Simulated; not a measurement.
# ScSi2, a composed functional: a self-consistent calculation at fixed positions

Program: an electronic-structure code (development build), plane waves with its own PAW datasets. The cell is disordered. It was generated, and needn't be a real material.

## Input

Lengths are in Å, energies in eV and positions fractional. Keys for the starting density, mixing and convergence are left out.

```yaml
crystal:
  lattice:
    - [3.879716, -0.417989, -0.033504]
    - [-0.198355, 3.434762, -0.693317]
    - [-0.135765, 0.270167, 3.41304]
  atoms:
    - { symbol: Sc, position: [0.25147, 0.498739, 0.128727] }
    - { symbol: Si, position: [0.749164, 0.343927, 0.561988] }
    - { symbol: Si, position: [0.792537, 0.902235, 0.949406] }
kpoints:
  mp_grid: { grid: [5, 5, 5], shift: [0.5, 0.5, 0.0] }
magnetization:
  spin_polarized: false
scf:
  occupations: { method: fermi_dirac, width: 0.0565 }
  lower_state_search: "off"
hamiltonian:
  pseudopotentials: { kind: paw }
  xc: { exchange: rpbe, correlation: lyp }
basis:
  ecutwfc: 420
```

## Result

- Free energy: -3419.3836 eV per cell, -1139.7945 eV per atom (its zero depends on the PAW datasets)
- Energy extrapolated to zero smearing: -3419.3783 eV per cell
- Valence electrons: 19
- k-points at the start of the run: 63
- Spin: not polarised

Electrons near each atom are the smooth valence density's integral over a sphere (radii in Å: Sc 1.40, Si 1.40). The spheres may overlap, only waves up to 11 Å⁻¹ are summed, and the values aren't ionic charges.

| Atom | Electrons |
|---|---|
| Sc 1 | 10.04 |
| Si 2 | 4.03 |
| Si 3 | 4.03 |

Long-wave Fourier components of the smooth valence density, as its integral over the cell times exp(-iG·r), in electrons:

| h k l | d, Å | Re | Im |
|---|---|---|---|
| 1 0 0 | 3.841 | 0.47 | -3.94 |
| 0 1 0 | 3.436 | -6.72 | -0.51 |
| 0 0 1 | 3.393 | 4.96 | -4.01 |
| 1 -1 0 | 2.805 | 0.06 | 6.10 |
| 1 0 -1 | 2.645 | 4.85 | -4.06 |
| 0 1 -1 | 2.586 | -2.95 | -3.10 |
| 1 0 1 | 2.451 | -4.05 | -3.55 |
| 1 1 0 | 2.371 | 0.23 | 5.13 |
| 0 1 1 | 2.273 | -2.87 | 4.00 |
| 1 -1 1 | 2.215 | 3.80 | 3.42 |
| 1 -1 -1 | 2.112 | -2.92 | 3.39 |
| 1 1 -1 | 2.081 | -3.19 | 3.07 |
| 2 0 0 | 1.921 | -3.69 | 0.06 |
| 1 1 1 | 1.831 | 2.75 | 2.31 |

This state isn't known to be the ground state.
